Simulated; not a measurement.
# Fe2Ge2H, a composed functional: a self-consistent calculation at fixed positions

Program: an electronic-structure code (development build), plane waves with its own PAW datasets. The cell is a known structure type with other elements put in, then strained and with its atoms displaced. It was generated, and needn't be a real material.

## Input

Lengths are in Å, energies in eV and positions fractional. Keys for the starting density, mixing and convergence are left out.

```yaml
crystal:
  lattice:
    - [0.000829, 3.540184, -0.028332]
    - [3.526082, 0.000829, -0.037081]
    - [1.812575, 1.808037, -4.836843]
  atoms:
    - { symbol: Fe, position: [0.763162, 0.241397, 0.498137] }
    - { symbol: Fe, position: [0.252149, 0.754768, 0.492893] }
    - { symbol: Ge, position: [0.378199, 0.378783, 0.252241] }
    - { symbol: Ge, position: [0.637179, 0.63323, 0.740983] }
    - { symbol: H, position: [0.002254, 0.01388, 0.000124] }
kpoints:
  mp_grid: { grid: [4, 4, 2], shift: [0, 0, 0] }
magnetization:
  spin_polarized: false
scf:
  occupations: { method: fermi_dirac, width: 0.0236 }
hamiltonian:
  pseudopotentials: { kind: paw }
  xc: { exchange: pbesol, correlation: pbesol, exx: { coeff: 0.299 } }
basis:
  ecutwfc: 420
```

## Result

The hybrid ran on the mesh above. Its free energy and density were then corrected to a 5×6×4 mesh, by adding the change that a PBEsol run showed between the two meshes.

- Free energy: -17460.6668 eV per cell, -3492.1334 eV per atom (its zero depends on the PAW datasets)
- Valence electrons: 61
- k-points at the start of the run: 20
- Spin: not polarised

Electrons near each atom are the smooth valence density's integral over a sphere (radii in Å: Fe 1.40, Ge 1.40, H 0.66). The spheres may overlap, only waves up to 11 Å⁻¹ are summed, and the values aren't ionic charges.

| Atom | Electrons |
|---|---|
| Fe 1 | 17.02 |
| Fe 2 | 17.02 |
| Ge 3 | 14.10 |
| Ge 4 | 14.09 |
| H 5 | 0.40 |

Long-wave Fourier components of the smooth valence density, as its integral over the cell times exp(-iG·r), in electrons:

| h k l | d, Å | Re | Im |
|---|---|---|---|
| 0 0 1 | 4.803 | -27.9 | -0.80 |
| 1 0 1 | 3.339 | -15.0 | 0.41 |
| 0 1 1 | 3.332 | -14.2 | 0.16 |
| 1 0 0 | 3.305 | -12.5 | 0.62 |
| 0 1 0 | 3.288 | -12.5 | 0.49 |
| 1 1 1 | 2.498 | -2.66 | -1.02 |
| 1 -1 0 | 2.498 | -2.56 | 1.08 |
| 0 0 2 | 2.401 | 3.49 | 0.40 |
| 0 1 2 | 2.395 | 13.2 | 0.02 |
| 1 0 2 | 2.393 | 14.2 | -0.07 |
| 1 0 -1 | 2.356 | 12.5 | -0.85 |
| 0 1 -1 | 2.346 | 11.5 | -0.75 |
| 1 1 2 | 2.240 | 18.6 | 0.36 |
| 1 -1 -1 | 2.219 | 18.0 | -1.58 |

This state isn't known to be the ground state.
